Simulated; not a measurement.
# K2ZnSe2O6, r2SCAN: a self-consistent calculation at fixed positions

Program: an electronic-structure code (development build), plane waves with its own PAW datasets. The cell is a known structure type with other elements put in, then strained and with its atoms displaced. It was generated, and needn't be a real material.

## Input

Lengths are in Å, energies in eV and positions fractional. Keys for the starting density, mixing and convergence are left out.

```yaml
crystal:
  lattice:
    - [5.763321, 0.04409, -0.023739]
    - [-2.843477, 4.953018, 0.00635]
    - [-0.051773, -3.323771, 6.138051]
  atoms:
    - { symbol: K, position: [0.814165, 0.619898, 0.4191] }
    - { symbol: K, position: [0.219907, 0.381528, 0.593731] }
    - { symbol: Zn, position: [0.985187, 0.989282, 0.998747] }
    - { symbol: Se, position: [0.620188, 0.245919, 0.873283] }
    - { symbol: Se, position: [0.365214, 0.754283, 0.115046] }
    - { symbol: O, position: [0.750634, 0.027068, 0.770298] }
    - { symbol: O, position: [0.769475, 0.508894, 0.760712] }
    - { symbol: O, position: [0.259885, 0.996451, 0.771604] }
    - { symbol: O, position: [0.26441, 0.020917, 0.234587] }
    - { symbol: O, position: [0.749328, 0.982878, 0.230319] }
    - { symbol: O, position: [0.25701, 0.503239, 0.231625] }
kpoints:
  mp_grid: { grid: [4, 4, 3], shift: [0.0, 0.5, 0.0] }
magnetization:
  spin_polarized: false
scf:
  occupations: { method: fermi_dirac }
  lower_state_search: "off"
hamiltonian:
  pseudopotentials: { kind: paw }
  xc: r2scan
basis:
  ecutwfc: 500
```

## Result

- Free energy: -20777.4753 eV per cell, -1888.8614 eV per atom (its zero depends on the PAW datasets)
- Energy extrapolated to zero smearing: -20777.4753 eV per cell
- Valence electrons: 98
- k-points at the start of the run: 24
- Spin: not polarised

Electrons near each atom are the smooth valence density's integral over a sphere (radii in Å: K 1.40, Zn 1.40, Se 1.40, O 0.95). The spheres may overlap, only waves up to 11 Å⁻¹ are summed, and the values aren't ionic charges.

| Atom | Electrons |
|---|---|
| K 1 | 7.85 |
| K 2 | 7.84 |
| Zn 3 | 11.08 |
| Se 4 | 16.35 |
| Se 5 | 15.85 |
| O 6 | 5.76 |
| O 7 | 5.65 |
| O 8 | 5.70 |
| O 9 | 5.67 |
| O 10 | 5.62 |
| O 11 | 5.64 |

Long-wave Fourier components of the smooth valence density, as its integral over the cell times exp(-iG·r), in electrons:

| h k l | d, Å | Re | Im |
|---|---|---|---|
| 0 0 1 | 6.134 | 22.1 | 1.32 |
| 1 0 0 | 4.833 | -4.73 | -0.27 |
| 0 1 -1 | 4.805 | -2.72 | 1.37 |
| 1 -1 0 | 4.791 | -4.16 | -1.34 |
| 1 0 -1 | 4.423 | 10.1 | 0.24 |
| 0 1 0 | 4.372 | 11.2 | 0.21 |
| 1 -1 1 | 4.351 | 7.58 | -0.49 |
| 1 -1 -1 | 3.381 | -22.3 | 2.48 |
| 0 1 -2 | 3.381 | -19.8 | 1.92 |
| 1 0 1 | 3.378 | -20.5 | -0.53 |
| 0 0 2 | 3.067 | -12.0 | -0.21 |
| 1 0 -2 | 2.980 | 34.0 | -0.19 |
| 0 1 1 | 2.956 | 34.4 | 0.61 |
| 1 -1 2 | 2.946 | 33.6 | -0.28 |

This state isn't known to be the ground state.
